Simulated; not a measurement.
# Mn2F4, LDA +U: a self-consistent calculation at fixed positions

Program: an electronic-structure code (development build), plane waves with its own PAW datasets. The cell is a known structure type with other elements put in, at an estimated volume. It was generated, and needn't be a real material.

## Input

Lengths are in Å, energies in eV and positions fractional. Keys for the starting density, mixing and convergence are left out.

```yaml
crystal:
  lattice:
    - [5.12209486, 0.0, 0.0]
    - [0.0, 5.12209486, 0.0]
    - [0.0, 0.0, 3.36701764]
  atoms:
    - { symbol: Mn, position: [0.0, 0.0, 0.0], spin: 5.0 }
    - { symbol: Mn, position: [0.5, 0.5, 0.5], spin: -5.0 }
    - { symbol: F, position: [0.304, 0.304, 0.0] }
    - { symbol: F, position: [0.696, 0.696, 0.0] }
    - { symbol: F, position: [0.804, 0.196, 0.5] }
    - { symbol: F, position: [0.196, 0.804, 0.5] }
kpoints:
  mp_grid: { grid: [4, 4, 5], shift: [0.5, 0.5, 0.5] }
magnetization:
  spin_polarized: true
scf:
  occupations: { method: fermi_dirac, width: 0.0704 }
hamiltonian:
  pseudopotentials: { kind: paw }
  xc: lda
  hubbard:
    projectors: all-electron-ortho-atomic
    sites: [{ species: Mn, l: d, u_eff: 2.3 }]
basis:
  ecutwfc: 420
```

## Result

- Free energy: -10857.6913 eV per cell, -1809.6152 eV per atom (its zero depends on the PAW datasets)
- Energy extrapolated to zero smearing: -10857.6913 eV per cell
- Valence electrons: 58
- k-points at the start of the run: 18
- Spin: collinear
- Total spin moment of the cell: about 0.0 μB

Electrons near each atom are the smooth valence density's integral over a sphere (radii in Å: Mn 1.40, F 0.96). The spheres may overlap, only waves up to 11 Å⁻¹ are summed, and the values aren't ionic charges. The spin moments are the program's own, from other spheres that don't overlap.

| Atom | Electrons | Spin moment, μB |
|---|---|---|
| Mn 1 | 13.82 | 4.28 |
| Mn 2 | 13.82 | -4.28 |
| F 3 | 6.67 | -0.03 |
| F 4 | 6.67 | -0.03 |
| F 5 | 6.67 | 0.03 |
| F 6 | 6.67 | 0.03 |

Long-wave Fourier components of the smooth valence density, as its integral over the cell times exp(-iG·r), in electrons:

| h k l | d, Å | Re | Im |
|---|---|---|---|
| 1 1 0 | 3.622 | 25.1 | 0.00 |
| 1 -1 0 | 3.622 | 25.1 | 0.00 |
| 0 1 1 | 2.814 | 12.8 | 0.00 |
| 0 1 -1 | 2.814 | 12.8 | 0.00 |
| 1 0 1 | 2.814 | 12.8 | 0.00 |
| 1 0 -1 | 2.814 | 12.8 | 0.00 |
| 0 2 0 | 2.561 | 3.29 | 0.00 |
| 2 0 0 | 2.561 | 3.29 | 0.00 |
| 1 1 1 | 2.466 | -17.2 | 0.00 |
| 1 1 -1 | 2.466 | -17.2 | 0.00 |
| 1 -1 1 | 2.466 | 17.2 | 0.00 |
| 1 -1 -1 | 2.466 | 17.2 | 0.00 |
| 1 2 0 | 2.291 | 10.7 | 0.00 |
| 1 -2 0 | 2.291 | -10.7 | 0.00 |

This state isn't known to be the ground state.
